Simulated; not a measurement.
# Sn2Ag2Eu, r2SCAN: a self-consistent calculation at fixed positions

Program: an electronic-structure code (development build), plane waves with its own PAW datasets. The cell is a known structure type with other elements put in, then strained and with its atoms displaced. It was generated, and needn't be a real material.

## Input

Lengths are in Å, energies in eV and positions fractional. Keys for the starting density, mixing and convergence are left out.

```yaml
crystal:
  lattice:
    - [-0.01044, 4.721459, 0.005289]
    - [4.73771, -0.01044, -0.018522]
    - [2.385251, 2.349337, -5.543081]
  atoms:
    - { symbol: Sn, position: [0.345192, 0.390637, 0.24173] }
    - { symbol: Sn, position: [0.626421, 0.622846, 0.740507] }
    - { symbol: Ag, position: [0.786476, 0.269109, 0.484413] }
    - { symbol: Ag, position: [0.220454, 0.713761, 0.509054] }
    - { symbol: Eu, position: [0.995071, 0.957966, 0.988403] }
kpoints:
  mp_grid: { grid: [4, 4, 3], shift: [0.0, 0.0, 0.0] }
magnetization:
  spin_polarized: false
scf:
  occupations: { method: fermi_dirac }
  lower_state_search: standard
hamiltonian:
  pseudopotentials: { kind: paw }
  xc: r2scan
basis:
  ecutwfc: 500
```

## Result

- Free energy: -36059.1749 eV per cell, -7211.8350 eV per atom (its zero depends on the PAW datasets)
- Energy extrapolated to zero smearing: -36059.0987 eV per cell
- Valence electrons: 83
- k-points at the start of the run: 26
- Spin: not polarised

Electrons near each atom are the smooth valence density's integral over a sphere (radii in Å: Sn 1.40, Ag 1.40, Eu 1.40). The spheres may overlap, only waves up to 11 Å⁻¹ are summed, and the values aren't ionic charges.

| Atom | Electrons |
|---|---|
| Sn 1 | 12.44 |
| Sn 2 | 12.40 |
| Ag 3 | 18.22 |
| Ag 4 | 18.20 |
| Eu 5 | 14.62 |

Long-wave Fourier components of the smooth valence density, as its integral over the cell times exp(-iG·r), in electrons:

| h k l | d, Å | Re | Im |
|---|---|---|---|
| 0 0 1 | 5.536 | -19.5 | 0.32 |
| 0 1 1 | 4.368 | 0.67 | 4.17 |
| 1 0 0 | 4.346 | 5.44 | -0.95 |
| 0 1 0 | 4.343 | -9.09 | 3.64 |
| 1 0 1 | 4.340 | -7.74 | -1.05 |
| 1 -1 0 | 3.352 | 0.51 | 1.95 |
| 1 1 1 | 3.337 | 1.50 | 4.23 |
| 0 1 2 | 2.923 | 20.1 | 4.53 |
| 1 0 -1 | 2.911 | 14.7 | 0.31 |
| 1 0 2 | 2.905 | 20.4 | 3.68 |
| 0 1 -1 | 2.901 | 25.8 | 0.94 |
| 1 -1 -1 | 2.876 | 30.6 | -5.33 |
| 1 1 2 | 2.863 | 32.5 | 5.74 |
| 1 -1 1 | 2.858 | 35.6 | -2.38 |

This state isn't known to be the ground state.
